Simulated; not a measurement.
# Nb4S8, PBE: a self-consistent calculation at fixed positions

Program: an electronic-structure code (development build), plane waves with its own PAW datasets. The cell is a slab in vacuum. It was generated, and needn't be a real material.

## Input

Lengths are in Å, energies in eV and positions fractional. Keys for the starting density, mixing and convergence are left out.

```yaml
crystal:
  lattice:
    - [3.322462, 0.0, 0.0]
    - [-1.554847, 2.893803, 0.0]
    - [0.0, 0.0, 43.859876]
  atoms:
    - { symbol: Nb, position: [0.557623, 0.400455, 0.392988] }
    - { symbol: Nb, position: [0.419242, 0.438535, 0.79947] }
    - { symbol: Nb, position: [0.273527, 0.697689, 0.187942] }
    - { symbol: Nb, position: [0.143067, 0.771492, 0.596823] }
    - { symbol: S, position: [0.885156, 0.041595, 0.355285] }
    - { symbol: S, position: [0.769654, 0.117853, 0.766349] }
    - { symbol: S, position: [0.985886, 0.995054, 0.017658] }
    - { symbol: S, position: [0.876463, 0.062155, 0.428554] }
    - { symbol: S, position: [0.952637, 0.032044, 0.151298] }
    - { symbol: S, position: [0.806813, 0.067713, 0.560536] }
    - { symbol: S, position: [0.937255, 0.046148, 0.222802] }
    - { symbol: S, position: [0.790867, 0.080848, 0.631212] }
kpoints:
  mp_grid: { grid: [6, 6, 1], shift: [0.5, 0.0, 0.0] }
magnetization:
  spin_polarized: false
scf:
  occupations: { method: fermi_dirac, width: 0.0459 }
  lower_state_search: "off"
hamiltonian:
  pseudopotentials: { kind: paw }
  xc: pbe
basis:
  ecutwfc: 420
```

## Result

- Free energy: -25432.4679 eV per cell, -2119.3723 eV per atom (its zero depends on the PAW datasets)
- Energy extrapolated to zero smearing: -25432.4038 eV per cell
- Valence electrons: 100
- k-points at the start of the run: 18
- Spin: not polarised

Electrons near each atom are the smooth valence density's integral over a sphere (radii in Å: Nb 1.40, S 1.32). The spheres may overlap, only waves up to 11 Å⁻¹ are summed, and the values aren't ionic charges.

| Atom | Electrons |
|---|---|
| Nb 1 | 11.40 |
| Nb 2 | 11.31 |
| Nb 3 | 11.47 |
| Nb 4 | 11.51 |
| S 5 | 5.34 |
| S 6 | 5.48 |
| S 7 | 4.66 |
| S 8 | 5.42 |
| S 9 | 5.38 |
| S 10 | 5.40 |
| S 11 | 5.45 |
| S 12 | 5.48 |

Long-wave Fourier components of the smooth valence density, as the integral over the cell of the density times exp(-iG·r), in electrons:

| h k l | d, Å | Re | Im |
|---|---|---|---|
| 0 0 1 | 43.860 | -19.5 | -6.49 |
| 0 0 2 | 21.930 | -13.6 | -8.37 |
| 0 0 3 | 14.620 | -11.5 | -4.90 |
| 0 0 4 | 10.965 | -17.5 | -1.55 |
| 0 0 5 | 8.772 | 66.7 | 13.9 |
| 0 0 6 | 7.310 | -7.82 | -2.75 |
| 0 0 7 | 6.266 | -8.30 | -10.3 |
| 0 0 8 | 5.482 | -4.32 | -11.0 |
| 0 0 9 | 4.873 | -2.63 | -7.29 |
| 0 0 10 | 4.386 | 20.2 | 5.07 |
| 0 0 11 | 3.987 | -1.58 | 1.57 |
| 0 0 12 | 3.655 | -4.71 | -3.94 |
| 0 0 13 | 3.374 | -2.85 | -6.92 |
| 0 0 14 | 3.133 | -1.05 | -5.42 |

This state isn't known to be the ground state.
